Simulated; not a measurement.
# S2O8Co2Rh, r2SCAN: a self-consistent calculation at fixed positions

Program: an electronic-structure code (development build), plane waves with its own PAW datasets. The cell is a crystal's, with a point defect. It was generated, and needn't be a real material.

## Input

Lengths are in Å, energies in eV and positions fractional. Keys for the starting density, mixing and convergence are left out.

```yaml
crystal:
  lattice:
    - [8.759674, 0.030374, 0.001024]
    - [0.023472, 6.867922, 0.024481]
    - [-0.534399, 0.015393, 4.774936]
  atoms:
    - { symbol: S, position: [0.327345, 0.242942, 0.961342] }
    - { symbol: S, position: [0.683549, 0.737224, 0.028875] }
    - { symbol: O, position: [0.371586, 0.243317, 0.703] }
    - { symbol: O, position: [0.625876, 0.75099, 0.279917] }
    - { symbol: Co, position: [0.996375, 0.997815, 0.984292] }
    - { symbol: Co, position: [0.000253, 0.504691, 0.987823] }
    - { symbol: O, position: [0.163007, 0.245246, 0.92925] }
    - { symbol: O, position: [0.837645, 0.75412, 0.063127] }
    - { symbol: O, position: [0.388541, 0.069866, 0.123328] }
    - { symbol: O, position: [0.611656, 0.574335, 0.887308] }
    - { symbol: O, position: [0.629248, 0.939412, 0.896042] }
    - { symbol: O, position: [0.375286, 0.426383, 0.116434] }
    - { symbol: Rh, position: [0.735272, 0.256039, 0.435636] }
kpoints:
  mp_grid: { grid: [2, 3, 4], shift: [0.5, 0.5, 0.0] }
magnetization:
  spin_polarized: false
scf:
  occupations: { method: fermi_dirac }
  lower_state_search: "off"
hamiltonian:
  pseudopotentials: { kind: paw }
  xc: r2scan
basis:
  ecutwfc: 500
```

## Result

- Free energy: -23012.1906 eV per cell, -1770.1685 eV per atom (its zero depends on the PAW datasets)
- Energy extrapolated to zero smearing: -23011.7881 eV per cell
- Valence electrons: 111
- k-points at the start of the run: 12
- Spin: not polarised

Electrons near each atom are the smooth valence density's integral over a sphere (radii in Å: S 1.32, O 0.95, Co 1.39, Rh 1.40). The spheres may overlap, only waves up to 11 Å⁻¹ are summed, and the values aren't ionic charges.

| Atom | Electrons |
|---|---|
| S 1 | 11.03 |
| S 2 | 11.39 |
| O 3 | 6.11 |
| O 4 | 6.07 |
| Co 5 | 15.72 |
| Co 6 | 15.71 |
| O 7 | 6.00 |
| O 8 | 6.15 |
| O 9 | 5.83 |
| O 10 | 5.94 |
| O 11 | 5.70 |
| O 12 | 5.80 |
| Rh 13 | 15.48 |

Long-wave Fourier components of the smooth valence density, as its integral over the cell times exp(-iG·r), in electrons:

| h k l | d, Å | Re | Im |
|---|---|---|---|
| 1 0 0 | 8.705 | 6.73 | 16.3 |
| 0 1 0 | 6.868 | 0.11 | -14.9 |
| 1 1 0 | 5.412 | -17.1 | 2.19 |
| 1 -1 0 | 5.372 | 17.1 | -2.16 |
| 0 0 1 | 4.775 | 47.6 | -3.10 |
| 1 0 -1 | 4.398 | 13.8 | -14.4 |
| 2 0 0 | 4.353 | 7.59 | -1.13 |
| 1 0 1 | 4.003 | 29.3 | -6.82 |
| 0 1 1 | 3.934 | 5.44 | 13.4 |
| 0 1 -1 | 3.907 | -4.09 | 12.3 |
| 1 -1 -1 | 3.708 | 26.2 | -3.89 |
| 1 1 -1 | 3.699 | -25.8 | 4.81 |
| 2 1 0 | 3.689 | 12.1 | 13.4 |
| 2 -1 0 | 3.664 | -11.8 | -11.4 |

This state isn't known to be the ground state.
